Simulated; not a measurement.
# Ru4Zr4, r2SCAN: a self-consistent calculation at fixed positions

Program: an electronic-structure code (development build), plane waves with its own PAW datasets. The cell is strained, with displaced atoms. It was generated, and needn't be a real material.

## Input

Lengths are in Å, energies in eV and positions fractional. Keys for the starting density, mixing and convergence are left out.

```yaml
crystal:
  lattice:
    - [3.223382, 0.013364, -3.245732]
    - [0.019404, 6.529975, -0.007323]
    - [3.221077, 0.00604, 3.243427]
  atoms:
    - { symbol: Ru, position: [0.018756, 0.998309, 0.011491] }
    - { symbol: Ru, position: [0.984092, 0.522005, 0.996267] }
    - { symbol: Ru, position: [0.504667, 0.01622, 0.493968] }
    - { symbol: Ru, position: [0.503004, 0.492643, 0.517903] }
    - { symbol: Zr, position: [0.967532, 0.259878, 0.486565] }
    - { symbol: Zr, position: [0.976099, 0.736226, 0.490605] }
    - { symbol: Zr, position: [0.479926, 0.25275, 0.009687] }
    - { symbol: Zr, position: [0.514798, 0.759241, 0.008656] }
kpoints:
  mp_grid: { grid: [4, 3, 4], shift: [0.0, 0.0, 0.0] }
magnetization:
  spin_polarized: false
scf:
  occupations: { method: fermi_dirac }
  lower_state_search: "off"
hamiltonian:
  pseudopotentials: { kind: paw }
  xc: r2scan
basis:
  ecutwfc: 500
```

## Result

- Free energy: -40347.8837 eV per cell, -5043.4855 eV per atom (its zero depends on the PAW datasets)
- Energy extrapolated to zero smearing: -40347.8214 eV per cell
- Valence electrons: 112
- k-points at the start of the run: 26
- Spin: not polarised

Electrons near each atom are the smooth valence density's integral over a sphere (radii in Å: Ru 1.40, Zr 1.40). The spheres may overlap, only waves up to 11 Å⁻¹ are summed, and the values aren't ionic charges.

| Atom | Electrons |
|---|---|
| Ru 1 | 15.27 |
| Ru 2 | 15.35 |
| Ru 3 | 15.28 |
| Ru 4 | 15.35 |
| Zr 5 | 10.23 |
| Zr 6 | 10.23 |
| Zr 7 | 10.21 |
| Zr 8 | 10.21 |

Long-wave Fourier components of the smooth valence density, as the integral over the cell of the density times exp(-iG·r), in electrons:

| h k l | d, Å | Re | Im |
|---|---|---|---|
| 0 1 0 | 6.530 | -0.99 | -0.03 |
| 1 0 0 | 4.574 | -0.31 | 3.16 |
| 0 0 1 | 4.571 | 0.07 | -1.91 |
| 1 1 0 | 3.757 | -2.59 | 0.94 |
| 0 1 1 | 3.749 | 1.22 | 0.65 |
| 0 1 -1 | 3.740 | 1.72 | 6.19 |
| 1 -1 0 | 3.736 | 0.08 | -5.98 |
| 0 2 0 | 3.265 | 15.3 | -3.15 |
| 1 0 -1 | 3.245 | 15.8 | -1.75 |
| 1 0 1 | 3.222 | 15.8 | -4.63 |
| 1 1 -1 | 2.908 | -0.89 | -2.65 |
| 1 -1 -1 | 2.903 | 2.24 | -2.46 |
| 1 1 1 | 2.896 | -1.24 | -1.40 |
| 1 -1 1 | 2.883 | 2.42 | -1.31 |

This state isn't known to be the ground state.
